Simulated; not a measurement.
# C6Mo4Ho4, PBE: a self-consistent calculation at fixed positions

Program: an electronic-structure code (development build), plane waves with its own PAW datasets. The cell is strained, with displaced atoms. It was generated, and needn't be a real material.

## Input

Lengths are in Å, energies in eV and positions fractional. Keys for the starting density, mixing and convergence are left out.

```yaml
crystal:
  lattice:
    - [-2.056913, 3.254562, 5.154641]
    - [5.711363, -1.632935, -0.004437]
    - [2.051272, 3.257442, -5.158692]
  atoms:
    - { symbol: C, position: [0.990794, 0.489095, 0.7373] }
    - { symbol: C, position: [0.492239, 0.478863, 0.234488] }
    - { symbol: C, position: [0.490249, 0.497673, 0.761649] }
    - { symbol: C, position: [0.958125, 0.488878, 0.25375] }
    - { symbol: C, position: [0.011585, 0.003841, 0.999584] }
    - { symbol: C, position: [0.484343, 0.995789, 0.493934] }
    - { symbol: Mo, position: [0.269407, 0.315402, 0.920563] }
    - { symbol: Mo, position: [0.755335, 0.326314, 0.408608] }
    - { symbol: Mo, position: [0.291956, 0.720934, 0.584805] }
    - { symbol: Mo, position: [0.741263, 0.71019, 0.072385] }
    - { symbol: Ho, position: [0.280309, 0.781633, 0.113567] }
    - { symbol: Ho, position: [0.759771, 0.777542, 0.56846] }
    - { symbol: Ho, position: [0.209783, 0.222711, 0.400735] }
    - { symbol: Ho, position: [0.716561, 0.202923, 0.887523] }
kpoints:
  mp_grid: { grid: [4, 4, 3], shift: [0.0, 0.0, 0.0] }
magnetization:
  spin_polarized: false
scf:
  occupations: { method: fermi_dirac }
  lower_state_search: "off"
hamiltonian:
  pseudopotentials: { kind: paw }
  xc: pbe
basis:
  ecutwfc: 420
```

## Result

- Free energy: -66598.4716 eV per cell, -4757.0337 eV per atom (its zero depends on the PAW datasets)
- Energy extrapolated to zero smearing: -66597.2597 eV per cell
- Valence electrons: 164
- k-points at the start of the run: 26
- Spin: not polarised

Electrons near each atom are the smooth valence density's integral over a sphere (radii in Å: C 1.06, Mo 1.40, Ho 1.40). The spheres may overlap, only waves up to 11 Å⁻¹ are summed, and the values aren't ionic charges.

| Atom | Electrons |
|---|---|
| C 1 | 3.88 |
| C 2 | 4.15 |
| C 3 | 4.11 |
| C 4 | 4.07 |
| C 5 | 3.92 |
| C 6 | 4.23 |
| Mo 7 | 13.37 |
| Mo 8 | 13.46 |
| Mo 9 | 13.40 |
| Mo 10 | 13.19 |
| Ho 11 | 19.20 |
| Ho 12 | 19.21 |
| Ho 13 | 19.21 |
| Ho 14 | 19.25 |

Long-wave Fourier components of the smooth valence density, as the integral over the cell of the density times exp(-iG·r), in electrons:

| h k l | d, Å | Re | Im |
|---|---|---|---|
| 0 0 1 | 5.607 | -2.56 | -3.19 |
| 0 1 0 | 5.303 | -6.61 | 1.18 |
| 1 0 -1 | 5.155 | 13.9 | 2.29 |
| 1 0 0 | 5.085 | -6.19 | 1.03 |
| 1 -1 0 | 4.836 | 1.39 | 4.58 |
| 1 -1 -1 | 4.660 | -3.51 | 0.94 |
| 0 1 -1 | 3.983 | -2.14 | -2.99 |
| 0 1 1 | 3.734 | 3.58 | -0.70 |
| 2 -1 -1 | 3.198 | -9.31 | 1.03 |
| 1 0 -2 | 3.159 | 3.94 | 0.45 |
| 1 1 -1 | 3.157 | 39.5 | 6.88 |
| 1 -1 1 | 3.114 | -20.1 | -2.62 |
| 1 0 1 | 3.111 | -18.4 | -4.70 |
| 1 1 0 | 3.076 | -0.61 | -5.04 |

This state isn't known to be the ground state. Spin polarisation was switched off, and a magnetic state may lie much lower.
